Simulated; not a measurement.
# Cu2La2Se2O2, r2SCAN +U: a self-consistent calculation at fixed positions

Program: an electronic-structure code (development build), plane waves with its own PAW datasets. The cell is strained, with displaced atoms. It was generated, and needn't be a real material.

## Input

Lengths are in Å, energies in eV and positions fractional. Keys for the starting density, mixing and convergence are left out.

```yaml
crystal:
  lattice:
    - [4.185136, 0.012451, -0.032502]
    - [0.012451, 4.191117, 0.039154]
    - [-0.070303, 0.084694, 8.755544]
  atoms:
    - { symbol: Cu, position: [0.259097, 0.756549, 0.527697] }
    - { symbol: Cu, position: [0.750029, 0.302996, 0.485186] }
    - { symbol: La, position: [0.291361, 0.290101, 0.144816] }
    - { symbol: La, position: [0.744228, 0.748074, 0.84866] }
    - { symbol: Se, position: [0.222843, 0.265392, 0.660913] }
    - { symbol: Se, position: [0.734993, 0.729066, 0.356018] }
    - { symbol: O, position: [0.234887, 0.819668, 0.012714] }
    - { symbol: O, position: [0.657291, 0.324023, 0.990013] }
kpoints:
  mp_grid: { grid: [4, 4, 2], shift: [0.0, 0.5, 0.5] }
magnetization:
  spin_polarized: false
scf:
  occupations: { method: fermi_dirac }
  lower_state_search: "off"
hamiltonian:
  pseudopotentials: { kind: paw }
  xc: r2scan
  hubbard:
    projectors: all-electron-ortho-atomic
    sites: [{ species: Cu, l: d, u_eff: 1.13 }]
basis:
  ecutwfc: 500
```

## Result

- Free energy: -37895.9610 eV per cell, -4736.9951 eV per atom (its zero depends on the PAW datasets)
- Energy extrapolated to zero smearing: -37895.9610 eV per cell
- Valence electrons: 104
- k-points at the start of the run: 16
- Spin: not polarised

Electrons near each atom are the smooth valence density's integral over a sphere (radii in Å: Cu 1.40, La 1.40, Se 1.40, O 0.95). The spheres may overlap, only waves up to 11 Å⁻¹ are summed, and the values aren't ionic charges.

| Atom | Electrons |
|---|---|
| Cu 1 | 18.63 |
| Cu 2 | 18.84 |
| La 3 | 8.35 |
| La 4 | 8.16 |
| Se 5 | 15.25 |
| Se 6 | 15.40 |
| O 7 | 5.68 |
| O 8 | 5.79 |

Eigenvalues of the Hubbard occupation matrices (for one spin):

- Cu 1 3d: 0.97 0.98 0.98 0.99 0.99
- Cu 2 3d: 0.96 0.98 0.99 0.99 0.99

Long-wave Fourier components of the smooth valence density, as its integral over the cell times exp(-iG·r), in electrons:

| h k l | d, Å | Re | Im |
|---|---|---|---|
| 0 0 1 | 8.754 | -30.7 | 2.50 |
| 0 0 2 | 4.377 | 30.0 | -1.99 |
| 0 1 0 | 4.191 | -9.42 | 1.12 |
| 1 0 0 | 4.185 | -4.22 | -0.58 |
| 0 1 1 | 3.808 | 13.2 | -0.13 |
| 1 0 -1 | 3.799 | -17.8 | -5.63 |
| 1 0 1 | 3.752 | 12.1 | 1.02 |
| 0 1 -1 | 3.752 | -2.82 | -3.35 |
| 0 1 2 | 3.056 | -22.7 | 0.92 |
| 1 0 -2 | 3.049 | 34.1 | 3.64 |
| 1 0 2 | 3.001 | -39.9 | -0.19 |
| 0 1 -2 | 2.998 | 15.9 | 3.22 |
| 1 1 0 | 2.970 | 8.26 | -8.73 |
| 1 -1 0 | 2.952 | -5.30 | -8.26 |

This state isn't known to be the ground state.
